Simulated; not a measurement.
# Zr4Al8C10, RPBE: a self-consistent calculation at fixed positions

Program: an electronic-structure code (development build), plane waves with its own PAW datasets. The cell is strained, with displaced atoms. It was generated, and needn't be a real material.

## Input

Lengths are in Å, energies in eV and positions fractional. Keys for the starting density, mixing and convergence are left out.

```yaml
crystal:
  lattice:
    - [4.866777, 2.644583, 0.087846]
    - [-1.701122, 2.781177, -0.110532]
    - [-1.254107, 0.660687, 14.032428]
  atoms:
    - { symbol: Zr, position: [0.314471, 0.089746, 0.88391] }
    - { symbol: Zr, position: [0.818468, 0.583943, 0.901031] }
    - { symbol: Al, position: [0.081072, 0.70087, 0.517094] }
    - { symbol: Al, position: [0.551947, 0.201754, 0.53136] }
    - { symbol: Al, position: [0.18479, 0.457753, 0.051183] }
    - { symbol: Al, position: [0.67221, 0.962016, 0.055947] }
    - { symbol: C, position: [0.01419, 0.007047, 0.001479] }
    - { symbol: C, position: [0.491079, 0.460526, 0.003264] }
    - { symbol: C, position: [0.141584, 0.634607, 0.78538] }
    - { symbol: C, position: [0.627203, 0.108598, 0.785798] }
    - { symbol: Al, position: [0.042571, 0.877627, 0.207006] }
    - { symbol: Al, position: [0.527582, 0.380699, 0.211618] }
    - { symbol: Zr, position: [0.463763, 0.634368, 0.693272] }
    - { symbol: Zr, position: [0.958257, 0.152562, 0.698437] }
    - { symbol: C, position: [0.255165, 0.185511, 0.583846] }
    - { symbol: C, position: [0.770051, 0.688838, 0.595873] }
    - { symbol: C, position: [0.205948, 0.376119, 0.193419] }
    - { symbol: C, position: [0.719302, 0.857467, 0.197191] }
    - { symbol: Al, position: [0.221221, 0.345647, 0.34672] }
    - { symbol: Al, position: [0.728849, 0.810215, 0.35744] }
    - { symbol: C, position: [0.051084, 0.8078, 0.380405] }
    - { symbol: C, position: [0.567177, 0.345248, 0.3808] }
kpoints:
  mp_grid: { grid: [3, 6, 2], shift: [0.5, 0.0, 0.5] }
magnetization:
  spin_polarized: false
scf:
  occupations: { method: fermi_dirac }
  lower_state_search: "off"
hamiltonian:
  pseudopotentials: { kind: paw }
  xc: rpbe
basis:
  ecutwfc: 420
```

## Result

- Free energy: -23610.8822 eV per cell, -1073.2219 eV per atom (its zero depends on the PAW datasets)
- Energy extrapolated to zero smearing: -23610.8188 eV per cell
- Valence electrons: 112
- k-points at the start of the run: 18
- Spin: not polarised

Electrons near each atom are the smooth valence density's integral over a sphere (radii in Å: Zr 1.40, Al 1.40, C 1.06). The spheres may overlap, only waves up to 11 Å⁻¹ are summed, and the values aren't ionic charges.

| Atom | Electrons |
|---|---|
| Zr 1 | 10.36 |
| Zr 2 | 10.24 |
| Al 3 | 2.75 |
| Al 4 | 2.80 |
| Al 5 | 3.35 |
| Al 6 | 2.92 |
| C 7 | 4.02 |
| C 8 | 4.04 |
| C 9 | 3.93 |
| C 10 | 3.89 |
| Al 11 | 3.47 |
| Al 12 | 3.30 |
| Zr 13 | 10.44 |
| Zr 14 | 10.38 |
| C 15 | 4.00 |
| C 16 | 3.89 |
| C 17 | 4.29 |
| C 18 | 4.18 |
| Al 19 | 3.11 |
| Al 20 | 3.46 |
| C 21 | 4.15 |
| C 22 | 4.06 |

Long-wave Fourier components of the smooth valence density, as its integral over the cell times exp(-iG·r), in electrons:

| h k l | d, Å | Re | Im |
|---|---|---|---|
| 0 0 1 | 14.075 | 7.95 | 24.2 |
| 0 0 2 | 7.037 | -10.4 | 4.05 |
| 1 0 0 | 5.528 | 0.42 | -0.66 |
| 1 0 -1 | 5.212 | -0.18 | 0.52 |
| 1 0 1 | 5.081 | 0.97 | -0.80 |
| 0 0 3 | 4.691 | 8.71 | 5.49 |
| 1 0 -2 | 4.428 | 0.19 | -0.12 |
| 1 0 2 | 4.271 | 0.76 | 0.72 |
| 1 0 -3 | 3.645 | 0.78 | 2.49 |
| 0 0 4 | 3.519 | -7.33 | 15.0 |
| 1 0 3 | 3.513 | -0.03 | 2.99 |
| 0 1 0 | 3.253 | -1.31 | -0.57 |
| 0 1 1 | 3.206 | 1.20 | 0.08 |
| 0 1 -1 | 3.135 | -0.66 | -1.77 |

This state isn't known to be the ground state.
